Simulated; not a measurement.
# Ir4Ge4Lu4, PBE: a self-consistent calculation at fixed positions

Program: an electronic-structure code (development build), plane waves with its own PAW datasets. The cell is a known structure type with other elements put in, then strained and with its atoms displaced. It was generated, and needn't be a real material.

## Input

Lengths are in Å, energies in eV and positions fractional. Keys for the starting density, mixing and convergence are left out.

```yaml
crystal:
  lattice:
    - [7.160093, 0.054369, 0.032549]
    - [0.033701, 4.336734, -0.01494]
    - [0.034605, -0.025625, 7.476885]
  atoms:
    - { symbol: Ir, position: [0.18023, 0.239676, 0.532681] }
    - { symbol: Ir, position: [0.371293, 0.716471, 0.051062] }
    - { symbol: Ir, position: [0.674111, 0.195217, 0.9277] }
    - { symbol: Ir, position: [0.830614, 0.758501, 0.415748] }
    - { symbol: Ge, position: [0.794741, 0.280141, 0.641051] }
    - { symbol: Ge, position: [0.672162, 0.789692, 0.119088] }
    - { symbol: Ge, position: [0.303147, 0.297247, 0.872675] }
    - { symbol: Ge, position: [0.204134, 0.755855, 0.412122] }
    - { symbol: Lu, position: [0.49921, 0.247869, 0.298368] }
    - { symbol: Lu, position: [0.020905, 0.705764, 0.791358] }
    - { symbol: Lu, position: [0.97161, 0.263344, 0.192509] }
    - { symbol: Lu, position: [0.530136, 0.759182, 0.668204] }
kpoints:
  mp_grid: { grid: [3, 4, 3], shift: [0.0, 0.0, 0.5] }
magnetization:
  spin_polarized: false
scf:
  occupations: { method: fermi_dirac }
  lower_state_search: "off"
hamiltonian:
  pseudopotentials: { kind: paw }
  xc: pbe
basis:
  ecutwfc: 420
```

## Result

- Free energy: -123858.1864 eV per cell, -10321.5155 eV per atom (its zero depends on the PAW datasets)
- Energy extrapolated to zero smearing: -123858.0908 eV per cell
- Valence electrons: 224
- k-points at the start of the run: 19
- Spin: not polarised

Electrons near each atom are the smooth valence density's integral over a sphere (radii in Å: Ir 1.40, Ge 1.40, Lu 1.40). The spheres may overlap, only waves up to 11 Å⁻¹ are summed, and the values aren't ionic charges.

| Atom | Electrons |
|---|---|
| Ir 1 | 16.11 |
| Ir 2 | 16.13 |
| Ir 3 | 16.15 |
| Ir 4 | 15.99 |
| Ge 5 | 13.26 |
| Ge 6 | 13.74 |
| Ge 7 | 13.22 |
| Ge 8 | 13.37 |
| Lu 9 | 22.97 |
| Lu 10 | 22.89 |
| Lu 11 | 22.89 |
| Lu 12 | 22.93 |

Long-wave Fourier components of the smooth valence density, as its integral over the cell times exp(-iG·r), in electrons:

| h k l | d, Å | Re | Im |
|---|---|---|---|
| 0 0 1 | 7.476 | -4.82 | -0.26 |
| 1 0 0 | 7.159 | -6.92 | 6.60 |
| 1 0 1 | 5.195 | -5.89 | 7.26 |
| 1 0 -1 | 5.147 | -12.1 | 1.69 |
| 0 1 0 | 4.336 | -4.86 | 0.04 |
| 0 1 -1 | 3.762 | 23.4 | 1.01 |
| 0 1 1 | 3.740 | -27.1 | -11.6 |
| 0 0 2 | 3.738 | -20.0 | -1.60 |
| 1 1 0 | 3.735 | -7.46 | 5.14 |
| 1 -1 0 | 3.684 | -9.10 | 12.6 |
| 2 0 0 | 3.580 | 19.0 | -4.32 |
| 1 1 -1 | 3.342 | 12.2 | 8.56 |
| 1 1 1 | 3.339 | 4.23 | 4.59 |
| 1 0 2 | 3.326 | 11.9 | -5.59 |

This state isn't known to be the ground state.
